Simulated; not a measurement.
# La2Au2Ge, PBE: a self-consistent calculation at fixed positions

Program: an electronic-structure code (development build), plane waves with its own PAW datasets. The cell is a crystal's, with a point defect. It was generated, and needn't be a real material.

## Input

Lengths are in Å, energies in eV and positions fractional. Keys for the starting density, mixing and convergence are left out.

```yaml
crystal:
  lattice:
    - [4.338919, 0.038806, 0.055982]
    - [-2.135853, 3.719244, -0.036165]
    - [0.102385, -0.017261, 7.813382]
  atoms:
    - { symbol: La, position: [0.967969, 0.034041, 0.019388] }
    - { symbol: La, position: [0.073449, 0.057898, 0.545178] }
    - { symbol: Au, position: [0.360688, 0.692634, 0.301559] }
    - { symbol: Au, position: [0.63398, 0.318416, 0.771829] }
    - { symbol: Ge, position: [0.717656, 0.39686, 0.26645] }
kpoints:
  mp_grid: { grid: [5, 5, 3], shift: [0.5, 0.0, 0.0] }
magnetization:
  spin_polarized: false
scf:
  occupations: { method: fermi_dirac }
  lower_state_search: "off"
hamiltonian:
  pseudopotentials: { kind: paw }
  xc: pbe
basis:
  ecutwfc: 420
```

## Result

- Free energy: -43097.1148 eV per cell, -8619.4230 eV per atom (its zero depends on the PAW datasets)
- Energy extrapolated to zero smearing: -43097.0502 eV per cell
- Valence electrons: 74
- k-points at the start of the run: 38
- Spin: not polarised

Electrons near each atom are the smooth valence density's integral over a sphere (radii in Å: La 1.40, Au 1.40, Ge 1.40). The spheres may overlap, only waves up to 11 Å⁻¹ are summed, and the values aren't ionic charges.

| Atom | Electrons |
|---|---|
| La 1 | 8.23 |
| La 2 | 8.26 |
| Au 3 | 18.13 |
| Au 4 | 17.90 |
| Ge 5 | 13.29 |

Long-wave Fourier components of the smooth valence density, as its integral over the cell times exp(-iG·r), in electrons:

| h k l | d, Å | Re | Im |
|---|---|---|---|
| 0 0 1 | 7.811 | -4.26 | -10.8 |
| 0 0 2 | 3.906 | -25.2 | 10.1 |
| 1 0 0 | 3.781 | -9.97 | 9.04 |
| 0 1 0 | 3.738 | -8.82 | -9.30 |
| 1 -1 0 | 3.723 | -6.59 | -8.75 |
| 1 0 1 | 3.431 | -5.92 | 8.53 |
| 1 -1 1 | 3.393 | 14.9 | 4.22 |
| 0 1 -1 | 3.378 | -15.2 | -12.0 |
| 1 0 -1 | 3.377 | 10.2 | 4.52 |
| 0 1 1 | 3.366 | 18.9 | 3.67 |
| 1 -1 -1 | 3.329 | -11.7 | -7.89 |
| 1 0 2 | 2.745 | 20.4 | -19.4 |
| 1 -1 2 | 2.729 | 16.8 | 3.43 |
| 0 1 -2 | 2.707 | 23.1 | 12.4 |

This state isn't known to be the ground state.
